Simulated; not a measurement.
# Sm3Pd3Pb3, PBE: a self-consistent calculation at fixed positions

Program: an electronic-structure code (development build), plane waves with its own PAW datasets. The cell is a known structure type with other elements put in, then strained and with its atoms displaced. It was generated, and needn't be a real material.

## Input

Lengths are in Å, energies in eV and positions fractional. Keys for the starting density, mixing and convergence are left out.

```yaml
crystal:
  lattice:
    - [3.923731, 7.02569, -0.203288]
    - [-3.634513, 6.85871, 0.15943]
    - [-0.181335, -0.012659, 4.009455]
  atoms:
    - { symbol: Sm, position: [0.609984, 0.407227, 0.514654] }
    - { symbol: Sm, position: [0.384634, 0.020228, 0.481392] }
    - { symbol: Sm, position: [0.033756, 0.575037, 0.499272] }
    - { symbol: Pd, position: [0.013979, 0.981364, 0.531005] }
    - { symbol: Pd, position: [0.331492, 0.344233, 0.994557] }
    - { symbol: Pd, position: [0.656436, 0.68358, 0.000813] }
    - { symbol: Pb, position: [0.221673, 0.753443, 0.976239] }
    - { symbol: Pb, position: [0.722805, 0.027964, 0.015138] }
    - { symbol: Pb, position: [0.979768, 0.285944, 0.998552] }
kpoints:
  mp_grid: { grid: [3, 3, 5], shift: [0.0, 0.5, 0.0] }
magnetization:
  spin_polarized: false
scf:
  occupations: { method: fermi_dirac }
  lower_state_search: "off"
hamiltonian:
  pseudopotentials: { kind: paw }
  xc: pbe
basis:
  ecutwfc: 420
```

## Result

- Free energy: -81362.3528 eV per cell, -9040.2614 eV per atom (its zero depends on the PAW datasets)
- Energy extrapolated to zero smearing: -81361.1490 eV per cell
- Valence electrons: 144
- k-points at the start of the run: 23
- Spin: not polarised

Electrons near each atom are the smooth valence density's integral over a sphere (radii in Å: Sm 1.40, Pd 1.40, Pb 1.40). The spheres may overlap, only waves up to 11 Å⁻¹ are summed, and the values aren't ionic charges.

| Atom | Electrons |
|---|---|
| Sm 1 | 13.72 |
| Sm 2 | 13.71 |
| Sm 3 | 13.78 |
| Pd 4 | 17.57 |
| Pd 5 | 17.41 |
| Pd 6 | 17.27 |
| Pb 7 | 12.36 |
| Pb 8 | 12.16 |
| Pb 9 | 12.20 |

Long-wave Fourier components of the smooth valence density, as its integral over the cell times exp(-iG·r), in electrons:

| h k l | d, Å | Re | Im |
|---|---|---|---|
| 1 1 0 | 6.937 | 2.70 | 2.70 |
| 1 0 0 | 6.739 | 3.87 | -3.79 |
| 0 1 0 | 6.503 | -0.15 | -1.56 |
| 2 1 0 | 4.018 | 24.1 | 5.63 |
| 0 0 1 | 3.996 | 10.3 | 3.41 |
| 1 2 0 | 3.868 | 17.7 | 0.26 |
| 1 -1 0 | 3.765 | 10.9 | -4.52 |
| 1 0 -1 | 3.572 | -13.9 | 1.23 |
| 0 1 1 | 3.531 | -12.0 | 0.04 |
| 2 2 0 | 3.469 | 6.01 | 3.89 |
| 1 1 -1 | 3.468 | -11.5 | -3.62 |
| 1 1 1 | 3.458 | -12.2 | 7.36 |
| 2 0 0 | 3.369 | 5.01 | -10.6 |
| 1 0 1 | 3.316 | -10.9 | 6.76 |

This state isn't known to be the ground state.
